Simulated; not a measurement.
# Re2BiO2, PBE +U: a self-consistent calculation at fixed positions

Program: an electronic-structure code (development build), plane waves with its own PAW datasets. The cell is a known structure type with other elements put in, then strained and with its atoms displaced. It was generated, and needn't be a real material.

## Input

Lengths are in Å, energies in eV and positions fractional. Keys for the starting density, mixing and convergence are left out.

```yaml
crystal:
  lattice:
    - [-0.038865, 3.517639, 0.072542]
    - [3.514748, -0.038865, -0.038829]
    - [1.804048, 1.615883, -6.027611]
  atoms:
    - { symbol: Re, position: [0.321587, 0.32612, 0.317544], spin: 2, spin_axis: [-0.15009, -0.83504, -0.52931] }
    - { symbol: Re, position: [0.699801, 0.65297, 0.691983], spin: 2, spin_axis: [0.71542, -0.4935, -0.49461] }
    - { symbol: Bi, position: [0.013936, 0.017447, 0.011045] }
    - { symbol: O, position: [0.26378, 0.719583, 0.50044] }
    - { symbol: O, position: [0.792828, 0.245605, 0.501361] }
kpoints:
  mp_grid: { grid: [5, 5, 3], shift: [0.0, 0.5, 0.0] }
magnetization:
  noncollinear: true
  spin_orbit: false
scf:
  occupations: { method: fermi_dirac, width: 0.0641 }
hamiltonian:
  pseudopotentials: { kind: paw }
  xc: pbe
  hubbard:
    projectors: all-electron-ortho-atomic
    sites: [{ species: Re, l: d, u_eff: 2.58 }]
basis:
  ecutwfc: 420
```

## Result

- Free energy: -35255.9315 eV per cell, -7051.1863 eV per atom (its zero depends on the PAW datasets)
- Energy extrapolated to zero smearing: -35255.9184 eV per cell
- Valence electrons: 57
- k-points at the start of the run: 75
- Spin: spinor wavefunctions, with every site's spin moment under 0.01 μB

Electrons near each atom are the smooth valence density's integral over a sphere (radii in Å: Re 1.40, Bi 1.40, O 0.95). The spheres may overlap, only waves up to 11 Å⁻¹ are summed, and the values aren't ionic charges.

| Atom | Electrons |
|---|---|
| Re 1 | 13.81 |
| Re 2 | 13.64 |
| Bi 3 | 12.93 |
| O 4 | 5.77 |
| O 5 | 5.79 |

Eigenvalues of the Hubbard occupation matrices (spin and orbital together):

- Re 1 5d: 0.27 0.27 0.39 0.39 0.40 0.40 0.88 0.88 0.90 0.90
- Re 2 5d: 0.25 0.25 0.38 0.39 0.39 0.39 0.89 0.89 0.92 0.92

Long-wave Fourier components of the smooth valence density, as its integral over the cell times exp(-iG·r), in electrons:

| h k l | d, Å | Re | Im |
|---|---|---|---|
| 0 0 1 | 6.040 | -8.31 | -0.51 |
| 1 0 0 | 3.412 | 2.87 | -0.49 |
| 0 1 1 | 3.393 | -1.36 | -1.90 |
| 0 1 0 | 3.355 | -1.45 | -1.67 |
| 1 0 1 | 3.339 | -5.11 | 0.04 |
| 0 0 2 | 3.020 | 5.14 | -0.51 |
| 1 0 -1 | 2.703 | 20.7 | -0.55 |
| 0 1 2 | 2.676 | 19.9 | -1.66 |
| 0 1 -1 | 2.620 | 21.0 | 1.12 |
| 1 0 2 | 2.596 | 19.7 | -3.21 |
| 1 -1 0 | 2.512 | 12.2 | 0.57 |
| 1 1 1 | 2.459 | 11.2 | -1.45 |
| 1 -1 -1 | 2.357 | 6.25 | -0.81 |
| 1 1 0 | 2.288 | 5.25 | -1.55 |

This state isn't known to be the ground state.
